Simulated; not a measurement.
# CuZr2Sb2, r2SCAN: a self-consistent calculation at fixed positions

Program: an electronic-structure code (development build), plane waves with its own PAW datasets. The cell is a crystal's, with a point defect. It was generated, and needn't be a real material.

## Input

Lengths are in Å, energies in eV and positions fractional. Keys for the starting density, mixing and convergence are left out.

```yaml
crystal:
  lattice:
    - [3.954216, -0.073365, 0.10153]
    - [-0.073365, 4.090727, -0.029]
    - [0.224094, -0.064008, 8.630774]
  atoms:
    - { symbol: Cu, position: [0.010026, 0.97569, 0.988119] }
    - { symbol: Zr, position: [0.016061, 0.502312, 0.741844] }
    - { symbol: Zr, position: [0.482728, 0.989284, 0.259877] }
    - { symbol: Sb, position: [0.031738, 0.526972, 0.370411] }
    - { symbol: Sb, position: [0.497803, 0.002243, 0.632432] }
kpoints:
  mp_grid: { grid: [5, 5, 2], shift: [0.5, 0.0, 0.0] }
magnetization:
  spin_polarized: false
scf:
  occupations: { method: fermi_dirac }
  lower_state_search: "off"
hamiltonian:
  pseudopotentials: { kind: paw }
  xc: r2scan
basis:
  ecutwfc: 500
```

## Result

- Free energy: -28019.2030 eV per cell, -5603.8406 eV per atom (its zero depends on the PAW datasets)
- Energy extrapolated to zero smearing: -28019.1335 eV per cell
- Valence electrons: 73
- k-points at the start of the run: 26
- Spin: not polarised

Electrons near each atom are the smooth valence density's integral over a sphere (radii in Å: Cu 1.40, Zr 1.40, Sb 1.40). The spheres may overlap, only waves up to 11 Å⁻¹ are summed, and the values aren't ionic charges.

| Atom | Electrons |
|---|---|
| Cu 1 | 18.20 |
| Zr 2 | 9.82 |
| Zr 3 | 9.84 |
| Sb 4 | 13.23 |
| Sb 5 | 13.21 |

Long-wave Fourier components of the smooth valence density, as its integral over the cell times exp(-iG·r), in electrons:

| h k l | d, Å | Re | Im |
|---|---|---|---|
| 0 0 1 | 8.622 | -1.89 | 1.54 |
| 0 0 2 | 4.311 | -1.54 | 2.67 |
| 0 1 0 | 4.088 | 16.3 | 4.86 |
| 1 0 0 | 3.948 | 16.0 | -4.94 |
| 0 1 -1 | 3.713 | 14.0 | -0.73 |
| 0 1 1 | 3.675 | 17.1 | 3.30 |
| 1 0 1 | 3.662 | 14.4 | 0.90 |
| 1 0 -1 | 3.522 | 16.9 | 0.45 |
| 1 0 2 | 2.989 | 16.4 | 18.7 |
| 0 1 -2 | 2.986 | 15.9 | 15.5 |
| 0 1 2 | 2.947 | 11.8 | -12.1 |
| 1 -1 0 | 2.893 | -14.3 | -2.79 |
| 0 0 3 | 2.874 | 29.5 | 2.77 |
| 1 0 -2 | 2.840 | 12.5 | -17.0 |

This state isn't known to be the ground state.
